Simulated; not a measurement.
# SbS4Co3, r2SCAN +U: a self-consistent calculation at fixed positions

Program: an electronic-structure code (development build), plane waves with its own PAW datasets. The cell is a known structure type with other elements put in, at an estimated volume. It was generated, and needn't be a real material.

## Input

Lengths are in Å, energies in eV and positions fractional. Keys for the starting density, mixing and convergence are left out.

```yaml
crystal:
  lattice:
    - [0.0, 5.23831444, 0.0]
    - [5.23831444, 0.0, 0.0]
    - [2.61915722, 2.61915722, -5.23831444]
  atoms:
    - { symbol: Sb, position: [0.0, 0.0, 0.0] }
    - { symbol: S, position: [0.375, 0.375, 0.75] }
    - { symbol: S, position: [0.625, 0.125, 0.25] }
    - { symbol: S, position: [0.875, 0.875, 0.75] }
    - { symbol: S, position: [0.125, 0.625, 0.25] }
    - { symbol: Co, position: [0.75, 0.25, 0.5], spin: 3.0 }
    - { symbol: Co, position: [0.25, 0.75, 0.5], spin: -3.0 }
    - { symbol: Co, position: [0.5, 0.5, 0.0], spin: 3.0 }
kpoints:
  mp_grid: { grid: [4, 4, 4], shift: [0.0, 0.0, 0.0] }
magnetization:
  spin_polarized: true
scf:
  occupations: { method: methfessel_paxton, width: 0.1317 }
hamiltonian:
  pseudopotentials: { kind: paw }
  xc: r2scan
  hubbard:
    projectors: all-electron-ortho-atomic
    sites: [{ species: Co, l: d, u_eff: 6.59 }]
basis:
  ecutwfc: 500
```

## Result

- Free energy: -25512.9589 eV per cell, -3189.1199 eV per atom (its zero depends on the PAW datasets)
- Energy extrapolated to zero smearing: -25512.9589 eV per cell
- Valence electrons: 90
- k-points at the start of the run: 36 (the crystal's symmetry wasn't imposed)
- Spin: collinear
- Total spin moment of the cell: about 2.0 μB

Electrons near each atom are the smooth valence density's integral over a sphere (radii in Å: Sb 1.40, S 1.32, Co 1.39). The spheres may overlap, only waves up to 11 Å⁻¹ are summed, and the values aren't ionic charges. The spin moments are the program's own, from other spheres that don't overlap.

| Atom | Electrons | Spin moment, μB |
|---|---|---|
| Sb 1 | 13.67 | 0.00 |
| S 2 | 5.67 | 0.01 |
| S 3 | 5.67 | 0.01 |
| S 4 | 5.67 | -0.01 |
| S 5 | 5.67 | 0.00 |
| Co 6 | 16.87 | 1.80 |
| Co 7 | 16.87 | -1.79 |
| Co 8 | 16.86 | 1.80 |

Long-wave Fourier components of the smooth valence density, as its integral over the cell times exp(-iG·r), in electrons:

| h k l | d, Å | Re | Im |
|---|---|---|---|
| 0 0 1 | 5.238 | -3.12 | -0.01 |
| 0 1 0 | 4.685 | -3.31 | 0.02 |
| 0 1 1 | 4.685 | -3.37 | 0.04 |
| 1 0 0 | 4.685 | -3.28 | 0.02 |
| 1 0 1 | 4.685 | -3.30 | 0.04 |
| 1 1 1 | 3.704 | -3.78 | 0.02 |
| 1 -1 0 | 3.704 | -3.75 | 0.05 |
| 1 1 0 | 3.024 | 46.9 | 10.7 |
| 1 1 2 | 3.024 | 46.8 | -10.9 |
| 1 -1 1 | 3.024 | 46.9 | 10.7 |
| 1 -1 -1 | 3.024 | 46.9 | -10.8 |
| 0 1 2 | 2.906 | -3.94 | 0.04 |
| 0 1 -1 | 2.906 | -4.00 | 0.00 |
| 1 0 2 | 2.906 | -4.05 | 0.08 |

This state isn't known to be the ground state.
